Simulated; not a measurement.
# W4Zr2, a composed functional: a self-consistent calculation at fixed positions

Program: an electronic-structure code (development build), plane waves with its own PAW datasets. The cell is a known structure type with other elements put in, at an estimated volume. It was generated, and needn't be a real material.

## Input

Lengths are in Å, energies in eV and positions fractional. Keys for the starting density, mixing and convergence are left out.

```yaml
crystal:
  lattice:
    - [0.0, 3.838015, 3.838015]
    - [3.838015, 0.0, 3.838015]
    - [3.838015, 3.838015, 0.0]
  atoms:
    - { symbol: W, position: [0.625, 0.625, 0.625] }
    - { symbol: W, position: [0.125, 0.625, 0.625] }
    - { symbol: W, position: [0.625, 0.625, 0.125] }
    - { symbol: W, position: [0.625, 0.125, 0.625] }
    - { symbol: Zr, position: [0.0, 0.0, 0.0] }
    - { symbol: Zr, position: [0.25, 0.25, 0.25] }
kpoints:
  mp_grid: { grid: [2, 2, 2], shift: [0, 0, 0] }
magnetization:
  spin_polarized: false
scf:
  occupations: { method: fermi_dirac }
hamiltonian:
  pseudopotentials: { kind: paw }
  xc: { exchange: pbe, correlation: pbe, exx: { coeff: 0.36 } }
basis:
  ecutwfc: 420
```

## Result

The hybrid ran on the mesh above. Its free energy and density were then corrected to a 4×4×4 mesh, by adding the change that a PBE run showed between the two meshes.

- Free energy: -49904.4618 eV per cell, -8317.4103 eV per atom (its zero depends on the PAW datasets)
- Valence electrons: 80
- k-points at the start of the run: 3
- Spin: not polarised

Electrons near each atom are the smooth valence density's integral over a sphere (radii in Å: W 1.40, Zr 1.40). The spheres may overlap, only waves up to 11 Å⁻¹ are summed, and the values aren't ionic charges.

| Atom | Electrons |
|---|---|
| W 1 | 12.57 |
| W 2 | 12.57 |
| W 3 | 12.57 |
| W 4 | 12.57 |
| Zr 5 | 9.86 |
| Zr 6 | 9.86 |

Long-wave Fourier components of the smooth valence density, as its integral over the cell times exp(-iG·r), in electrons:

| h k l | d, Å | Re | Im |
|---|---|---|---|
| 0 0 1 | 4.432 | -6.09 | 6.09 |
| 0 1 0 | 4.432 | -6.09 | 6.09 |
| 1 0 0 | 4.432 | -6.09 | 6.09 |
| 1 1 1 | 4.432 | -6.09 | -6.09 |
| 0 1 -1 | 2.714 | 10.3 | 0.00 |
| 1 0 -1 | 2.714 | 10.3 | 0.00 |
| 1 1 2 | 2.714 | 10.3 | 0.00 |
| 1 2 1 | 2.714 | 10.3 | 0.00 |
| 1 -1 0 | 2.714 | 10.3 | 0.00 |
| 2 1 1 | 2.714 | 10.3 | 0.00 |
| 0 1 2 | 2.314 | 11.1 | 11.1 |
| 0 2 1 | 2.314 | 11.1 | 11.1 |
| 1 0 2 | 2.314 | 11.1 | 11.1 |
| 1 1 -1 | 2.314 | 11.1 | -11.1 |

This state isn't known to be the ground state.
